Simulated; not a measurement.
# Hg6Cs2TlMo, HSE06: a self-consistent calculation at fixed positions

Program: an electronic-structure code (development build), plane waves with its own PAW datasets. The cell is a crystal's, with a point defect. It was generated, and needn't be a real material.

## Input

Lengths are in Å, energies in eV and positions fractional. Keys for the starting density, mixing and convergence are left out.

```yaml
crystal:
  lattice:
    - [0.153056, 5.358932, 5.449381]
    - [5.563543, 0.115929, 5.486507]
    - [5.631331, 5.463846, 0.048142]
  atoms:
    - { symbol: Hg, position: [0.504403, 0.480973, 0.537796] }
    - { symbol: Cs, position: [0.250706, 0.237306, 0.256788] }
    - { symbol: Cs, position: [0.736799, 0.785174, 0.762546] }
    - { symbol: Hg, position: [0.763926, 0.215141, 0.246855] }
    - { symbol: Tl, position: [0.219344, 0.793904, 0.248019] }
    - { symbol: Hg, position: [0.214021, 0.782766, 0.806204] }
    - { symbol: Hg, position: [0.791103, 0.229057, 0.775443] }
    - { symbol: Hg, position: [0.202149, 0.263821, 0.768934] }
    - { symbol: Hg, position: [0.795271, 0.787459, 0.212976] }
    - { symbol: Mo, position: [0.012908, 0.977838, 0.015642] }
kpoints:
  mp_grid: { grid: [2, 2, 2], shift: [0, 0, 0] }
magnetization:
  spin_polarized: false
scf:
  occupations: { method: fermi_dirac }
hamiltonian:
  pseudopotentials: { kind: paw }
  xc: hse06
basis:
  ecutwfc: 420
```

## Result

The hybrid ran on the mesh above. Its free energy and density were then corrected to a 3×3×3 mesh, by adding the change that a PBE run showed between the two meshes.

- Free energy: -110652.3859 eV per cell, -11065.2386 eV per atom (its zero depends on the PAW datasets)
- Valence electrons: 165
- k-points at the start of the run: 8
- Spin: not polarised

Electrons near each atom are the smooth valence density's integral over a sphere (radii in Å: Hg 1.40, Cs 1.40, Tl 1.40, Mo 1.40). The spheres may overlap, only waves up to 11 Å⁻¹ are summed, and the values aren't ionic charges.

| Atom | Electrons |
|---|---|
| Hg 1 | 18.57 |
| Cs 2 | 6.70 |
| Cs 3 | 6.70 |
| Hg 4 | 18.63 |
| Tl 5 | 11.47 |
| Hg 6 | 18.88 |
| Hg 7 | 18.71 |
| Hg 8 | 18.63 |
| Hg 9 | 18.89 |
| Mo 10 | 13.70 |

Long-wave Fourier components of the smooth valence density, as its integral over the cell times exp(-iG·r), in electrons:

| h k l | d, Å | Re | Im |
|---|---|---|---|
| 1 1 1 | 6.400 | 12.4 | 6.92 |
| 0 0 1 | 6.327 | 10.8 | 8.76 |
| 0 1 0 | 6.221 | 11.8 | -7.91 |
| 1 0 0 | 6.166 | 16.1 | 6.29 |
| 0 1 1 | 5.517 | 46.8 | -1.66 |
| 1 1 0 | 5.443 | 46.4 | 7.06 |
| 1 0 1 | 5.350 | 57.6 | -2.61 |
| 1 1 2 | 3.921 | 13.8 | 4.40 |
| 1 2 1 | 3.905 | 1.58 | 3.51 |
| 1 0 -1 | 3.845 | 2.64 | -1.01 |
| 2 1 1 | 3.819 | 15.1 | 4.10 |
| 0 1 -1 | 3.813 | 10.6 | 16.8 |
| 1 -1 0 | 3.765 | 11.9 | 1.53 |
| 1 2 2 | 3.367 | -14.2 | 12.3 |

This state isn't known to be the ground state.
